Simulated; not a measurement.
# NiSnTi, HSE06: a self-consistent calculation at fixed positions

Program: an electronic-structure code (development build), plane waves with its own PAW datasets. The cell is strained, with displaced atoms. It was generated, and needn't be a real material.

## Input

Lengths are in Å, energies in eV and positions fractional. Keys for the starting density, mixing and convergence are left out.

```yaml
crystal:
  lattice:
    - [0.100441, 3.002366, 3.154374]
    - [2.980819, 0.132692, 3.122123]
    - [2.866686, 2.855983, 0.246824]
  atoms:
    - { symbol: Ni, position: [0.546952, 0.493241, 0.480252] }
    - { symbol: Sn, position: [0.270627, 0.256732, 0.237114] }
    - { symbol: Ti, position: [0.021125, 0.008113, 0.968048] }
kpoints:
  mp_grid: { grid: [3, 3, 4], shift: [0, 0, 0] }
magnetization:
  spin_polarized: false
scf:
  occupations: { method: gaussian, width: 0.0502 }
hamiltonian:
  pseudopotentials: { kind: paw }
  xc: hse06
basis:
  ecutwfc: 420
```

## Result

The hybrid ran on the mesh above. Its free energy and density were then corrected to a 5×5×6 mesh, by adding the change that a PBE run showed between the two meshes.

- Free energy: -14363.6605 eV per cell, -4787.8868 eV per atom (its zero depends on the PAW datasets)
- Valence electrons: 44
- k-points at the start of the run: 19
- Spin: not polarised

Electrons near each atom are the smooth valence density's integral over a sphere (radii in Å: Ni 1.38, Sn 1.40, Ti 1.40). The spheres may overlap, only waves up to 11 Å⁻¹ are summed, and the values aren't ionic charges.

| Atom | Electrons |
|---|---|
| Ni 1 | 17.92 |
| Sn 2 | 13.01 |
| Ti 3 | 11.07 |

Long-wave Fourier components of the smooth valence density, as the integral over the cell of the density times exp(-iG·r), in electrons:

| h k l | d, Å | Re | Im |
|---|---|---|---|
| 1 1 1 | 3.542 | -5.58 | 11.4 |
| 1 0 0 | 3.390 | -7.17 | -5.76 |
| 0 1 0 | 3.341 | -6.93 | -9.92 |
| 0 0 1 | 3.173 | -5.93 | -8.70 |
| 1 1 0 | 2.998 | 12.3 | -3.34 |
| 0 1 1 | 2.868 | 12.2 | 2.99 |
| 1 0 1 | 2.853 | 12.2 | -1.40 |
| 2 1 1 | 2.173 | 21.2 | -6.52 |
| 1 2 1 | 2.153 | 22.1 | -1.92 |
| 1 -1 0 | 2.033 | 20.2 | -4.39 |
| 1 1 2 | 2.013 | 20.5 | 0.89 |
| 1 0 -1 | 2.001 | 19.2 | -6.88 |
| 0 1 -1 | 1.975 | 19.9 | -2.61 |
| 2 2 1 | 1.881 | -6.04 | -1.59 |

This state isn't known to be the ground state. Spin polarisation was switched off, and a magnetic state may lie much lower.
